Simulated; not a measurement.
# Mo2Ca2Co2, r2SCAN: a self-consistent calculation at fixed positions

Program: an electronic-structure code (development build), plane waves with its own PAW datasets. The cell is a known structure type with other elements put in, at an estimated volume. It was generated, and needn't be a real material.

## Input

Lengths are in Å, energies in eV and positions fractional. Keys for the starting density, mixing and convergence are left out.

```yaml
crystal:
  lattice:
    - [5.103326, 0.0, 0.0]
    - [0.0, 4.917227, 0.0]
    - [0.0, 0.0, 8.607289]
  atoms:
    - { symbol: Mo, position: [0.0, 0.0, 0.5498] }
    - { symbol: Mo, position: [0.5, 0.5, 0.4502] }
    - { symbol: Ca, position: [0.0, 0.0, 0.0127] }
    - { symbol: Ca, position: [0.5, 0.5, 0.9873] }
    - { symbol: Co, position: [0.0, 0.5, 0.2725] }
    - { symbol: Co, position: [0.5, 0.0, 0.7275] }
kpoints:
  mp_grid: { grid: [4, 4, 2], shift: [0.5, 0.0, 0.5] }
magnetization:
  spin_polarized: false
scf:
  occupations: { method: cold, width: 0.0173 }
  lower_state_search: "off"
hamiltonian:
  pseudopotentials: { kind: paw }
  xc: r2scan
basis:
  ecutwfc: 500
```

## Result

- Free energy: -23825.9592 eV per cell, -3970.9932 eV per atom (its zero depends on the PAW datasets)
- Energy extrapolated to zero smearing: -23825.9593 eV per cell
- Valence electrons: 82
- k-points at the start of the run: 6
- Spin: not polarised

Electrons near each atom are the smooth valence density's integral over a sphere (radii in Å: Mo 1.40, Ca 1.40, Co 1.39). The spheres may overlap, only waves up to 11 Å⁻¹ are summed, and the values aren't ionic charges.

| Atom | Electrons |
|---|---|
| Mo 1 | 11.90 |
| Mo 2 | 11.90 |
| Ca 3 | 8.29 |
| Ca 4 | 8.29 |
| Co 5 | 16.02 |
| Co 6 | 16.02 |

Long-wave Fourier components of the smooth valence density, as its integral over the cell times exp(-iG·r), in electrons:

| h k l | d, Å | Re | Im |
|---|---|---|---|
| 0 0 1 | 8.607 | -11.2 | 0.00 |
| 1 0 1 | 4.390 | 0.00 | -23.7 |
| 1 0 -1 | 4.390 | 0.00 | 23.7 |
| 0 0 2 | 4.304 | 2.22 | 0.00 |
| 0 1 1 | 4.270 | 0.00 | 33.9 |
| 0 1 -1 | 4.270 | 0.00 | -33.9 |
| 1 1 0 | 3.541 | 2.89 | 0.00 |
| 1 -1 0 | 3.541 | 2.89 | 0.00 |
| 1 0 2 | 3.290 | 0.00 | -4.41 |
| 1 0 -2 | 3.290 | 0.00 | 4.41 |
| 1 1 1 | 3.275 | -0.23 | 0.00 |
| 1 1 -1 | 3.275 | -0.23 | 0.00 |
| 1 -1 1 | 3.275 | -0.23 | 0.00 |
| 1 -1 -1 | 3.275 | -0.23 | 0.00 |

This state isn't known to be the ground state.
